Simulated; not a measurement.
# Pb4Li4, r2SCAN: a self-consistent calculation at fixed positions

Program: an electronic-structure code (development build), plane waves with its own PAW datasets. The cell is strained, with displaced atoms. It was generated, and needn't be a real material.

## Input

Lengths are in Å, energies in eV and positions fractional. Keys for the starting density, mixing and convergence are left out.

```yaml
crystal:
  lattice:
    - [4.63179, 2.789806, 4.034896]
    - [-4.697095, 2.81302, 4.09764]
    - [-0.006274, -2.91624, 2.11327]
  atoms:
    - { symbol: Pb, position: [0.99247, 0.969474, 0.093827] }
    - { symbol: Pb, position: [0.988078, 0.534666, 0.062045] }
    - { symbol: Pb, position: [0.537417, 0.001561, 0.060741] }
    - { symbol: Pb, position: [0.497335, 0.54577, 0.042261] }
    - { symbol: Li, position: [0.239736, 0.207146, 0.463149] }
    - { symbol: Li, position: [0.21262, 0.73187, 0.431088] }
    - { symbol: Li, position: [0.702221, 0.251421, 0.422119] }
    - { symbol: Li, position: [0.768202, 0.7613, 0.579258] }
kpoints:
  mp_grid: { grid: [3, 3, 5], shift: [0.5, 0.5, 0.0] }
magnetization:
  spin_polarized: false
scf:
  occupations: { method: fermi_dirac }
  lower_state_search: "off"
hamiltonian:
  pseudopotentials: { kind: paw }
  xc: r2scan
basis:
  ecutwfc: 500
```

## Result

- Free energy: -48504.7281 eV per cell, -6063.0910 eV per atom (its zero depends on the PAW datasets)
- Energy extrapolated to zero smearing: -48504.6926 eV per cell
- Valence electrons: 68
- k-points at the start of the run: 23
- Spin: not polarised

Electrons near each atom are the smooth valence density's integral over a sphere (radii in Å: Pb 1.40, Li 1.40). The spheres may overlap, only waves up to 11 Å⁻¹ are summed, and the values aren't ionic charges.

| Atom | Electrons |
|---|---|
| Pb 1 | 12.19 |
| Pb 2 | 12.15 |
| Pb 3 | 12.15 |
| Pb 4 | 12.09 |
| Li 5 | 2.56 |
| Li 6 | 3.01 |
| Li 7 | 2.76 |
| Li 8 | 2.94 |

Long-wave Fourier components of the smooth valence density, as its integral over the cell times exp(-iG·r), in electrons:

| h k l | d, Å | Re | Im |
|---|---|---|---|
| 0 1 0 | 6.826 | 1.14 | 8.42 |
| 1 0 0 | 6.735 | 0.61 | 4.07 |
| 1 1 0 | 4.936 | -0.34 | 5.03 |
| 1 -1 0 | 4.664 | 0.18 | -0.62 |
| 0 0 1 | 3.600 | 25.1 | -15.3 |
| 0 2 0 | 3.413 | 23.7 | -6.36 |
| 2 0 0 | 3.368 | 25.4 | -3.31 |
| 0 1 1 | 3.210 | -0.47 | 2.64 |
| 1 0 1 | 3.194 | -1.35 | 0.36 |
| 0 1 -1 | 3.160 | -1.66 | 7.21 |
| 1 0 -1 | 3.157 | -0.90 | 4.95 |
| 1 2 0 | 3.116 | -1.64 | 6.18 |
| 2 1 0 | 3.090 | -2.20 | 0.89 |
| 1 -2 0 | 2.977 | 1.55 | -1.56 |

This state isn't known to be the ground state.
